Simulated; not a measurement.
# Ce8Ni8, PBE: a self-consistent calculation at fixed positions

Program: an electronic-structure code (development build), plane waves with its own PAW datasets. The system is an isolated atom, molecule or cluster in a periodic box.

## Input

Lengths are in Å, energies in eV and positions fractional. Keys for the starting density, mixing and convergence are left out.

```yaml
crystal:
  lattice:
    - [16.558873, 0.0, 0.0]
    - [0.0, 16.100484, 0.0]
    - [0.0, 0.0, 16.351808]
  atoms:
    - { symbol: Ce, position: [0.454228541, 0.502565212, 0.5595982] }
    - { symbol: Ni, position: [0.580938571, 0.381691693, 0.571825654] }
    - { symbol: Ni, position: [0.323390363, 0.62133438, 0.538246979] }
    - { symbol: Ni, position: [0.45734244, 0.402570546, 0.413338198] }
    - { symbol: Ni, position: [0.44950162, 0.599444713, 0.711918528] }
    - { symbol: Ni, position: [0.483654813, 0.60968679, 0.413563776] }
    - { symbol: Ni, position: [0.300233636, 0.415608513, 0.540466957] }
    - { symbol: Ni, position: [0.6094297, 0.585474423, 0.581550426] }
    - { symbol: Ce, position: [0.31639331, 0.720777948, 0.686564299] }
    - { symbol: Ce, position: [0.355343582, 0.725588114, 0.403288012] }
    - { symbol: Ni, position: [0.413180299, 0.398925823, 0.700008339] }
    - { symbol: Ce, position: [0.266815515, 0.318012508, 0.679460578] }
    - { symbol: Ce, position: [0.490396365, 0.505070429, 0.270194241] }
    - { symbol: Ce, position: [0.549527368, 0.274411886, 0.712397294] }
    - { symbol: Ce, position: [0.733184485, 0.465331508, 0.591565366] }
    - { symbol: Ce, position: [0.605492042, 0.688021375, 0.729805759] }
kpoints:
  mp_grid: { grid: [1, 1, 1], shift: [0.0, 0.0, 0.0] }
magnetization:
  spin_polarized: false
scf:
  occupations: { method: fermi_dirac, width: 0.0513 }
  lower_state_search: "off"
hamiltonian:
  pseudopotentials: { kind: paw }
  xc: pbe
basis:
  ecutwfc: 420
```

## Result

- Free energy: -99292.2438 eV per cell, -6205.7652 eV per atom (its zero depends on the PAW datasets)
- Energy extrapolated to zero smearing: -99291.4649 eV per cell
- Valence electrons: 240
- k-points at the start of the run: 1
- Spin: not polarised

Electrons near each atom are the smooth valence density's integral over a sphere (radii in Å: Ce 1.40, Ni 1.38). The spheres may overlap, only waves up to 11 Å⁻¹ are summed, and the values aren't ionic charges.

| Atom | Electrons |
|---|---|
| Ce 1 | 9.29 |
| Ni 2 | 17.24 |
| Ni 3 | 17.24 |
| Ni 4 | 17.11 |
| Ni 5 | 17.18 |
| Ni 6 | 17.23 |
| Ni 7 | 17.14 |
| Ni 8 | 17.23 |
| Ce 9 | 9.26 |
| Ce 10 | 9.29 |
| Ni 11 | 17.23 |
| Ce 12 | 9.32 |
| Ce 13 | 9.28 |
| Ce 14 | 9.26 |
| Ce 15 | 9.28 |
| Ce 16 | 9.25 |

Long-wave Fourier components of the smooth valence density, as its integral over the cell times exp(-iG·r), in electrons:

| h k l | d, Å | Re | Im |
|---|---|---|---|
| 1 0 0 | 16.559 | -167 | -47.3 |
| 0 0 1 | 16.352 | -152 | 77.1 |
| 0 1 0 | 16.101 | -163 | 10.8 |
| 1 0 1 | 11.635 | 109 | -11.6 |
| 1 0 -1 | 11.635 | 92.8 | 75.2 |
| 1 1 0 | 11.543 | 124 | 15.6 |
| 1 -1 0 | 11.543 | 110 | 34.4 |
| 0 1 1 | 11.473 | 118 | -49.2 |
| 0 1 -1 | 11.473 | 102 | 36.7 |
| 1 1 1 | 9.430 | -90.8 | 4.67 |
| 1 1 -1 | 9.430 | -75.7 | -26.9 |
| 1 -1 1 | 9.430 | -66.8 | 8.68 |
| 1 -1 -1 | 9.430 | -65.2 | -51.4 |
| 2 0 0 | 8.279 | 42.4 | 39.1 |

This state isn't known to be the ground state.
